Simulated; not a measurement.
# Zn4La2Au2, PBE: a self-consistent calculation at fixed positions

Program: an electronic-structure code (development build), plane waves with its own PAW datasets. The cell is disordered. It was generated, and needn't be a real material.

## Input

Lengths are in Å, energies in eV and positions fractional. Keys for the starting density, mixing and convergence are left out.

```yaml
crystal:
  lattice:
    - [6.393186, 0.493426, 0.98651]
    - [0.68944, 4.680761, 0.288158]
    - [0.545266, 0.461082, 5.225549]
  atoms:
    - { symbol: Zn, position: [0.998696, 0.499843, 0.567937] }
    - { symbol: Zn, position: [0.480387, 0.341654, 0.061345] }
    - { symbol: La, position: [0.438702, 0.238436, 0.586205] }
    - { symbol: La, position: [0.871886, 0.989729, 0.849716] }
    - { symbol: Zn, position: [0.472825, 0.820016, 0.007608] }
    - { symbol: Zn, position: [0.787191, 0.413888, 0.225359] }
    - { symbol: Au, position: [0.248196, 0.824797, 0.440062] }
    - { symbol: Au, position: [0.149781, 0.194228, 0.091128] }
kpoints:
  mp_grid: { grid: [3, 4, 4], shift: [0.5, 0.0, 0.5] }
magnetization:
  spin_polarized: false
scf:
  occupations: { method: fermi_dirac }
  lower_state_search: "off"
hamiltonian:
  pseudopotentials: { kind: paw }
  xc: pbe
basis:
  ecutwfc: 420
```

## Result

- Free energy: -52071.2860 eV per cell, -6508.9107 eV per atom (its zero depends on the PAW datasets)
- Energy extrapolated to zero smearing: -52071.2166 eV per cell
- Valence electrons: 108
- k-points at the start of the run: 24
- Spin: not polarised

Electrons near each atom are the smooth valence density's integral over a sphere (radii in Å: Zn 1.40, La 1.40, Au 1.40). The spheres may overlap, only waves up to 11 Å⁻¹ are summed, and the values aren't ionic charges.

| Atom | Electrons |
|---|---|
| Zn 1 | 11.52 |
| Zn 2 | 11.96 |
| La 3 | 8.59 |
| La 4 | 8.49 |
| Zn 5 | 11.93 |
| Zn 6 | 11.65 |
| Au 7 | 18.32 |
| Au 8 | 18.36 |

Long-wave Fourier components of the smooth valence density, as its integral over the cell times exp(-iG·r), in electrons:

| h k l | d, Å | Re | Im |
|---|---|---|---|
| 1 0 0 | 6.146 | -0.02 | -20.0 |
| 0 0 1 | 5.064 | 8.74 | -14.8 |
| 0 1 0 | 4.588 | -0.52 | -11.7 |
| 1 0 1 | 4.445 | -18.1 | 9.13 |
| 1 1 0 | 4.077 | 1.07 | -18.2 |
| 1 1 1 | 3.654 | -23.5 | -15.0 |
| 0 1 1 | 3.601 | 0.25 | -11.3 |
| 1 0 -1 | 3.528 | -8.56 | 4.23 |
| 1 -1 0 | 3.375 | -8.65 | -9.71 |
| 0 1 -1 | 3.229 | 13.9 | -20.6 |
| 2 0 0 | 3.073 | 4.48 | 4.24 |
| 2 0 1 | 2.947 | 5.86 | 10.9 |
| 1 -1 1 | 2.871 | 17.4 | 13.1 |
| 1 1 -1 | 2.846 | 13.1 | -0.10 |

This state isn't known to be the ground state.
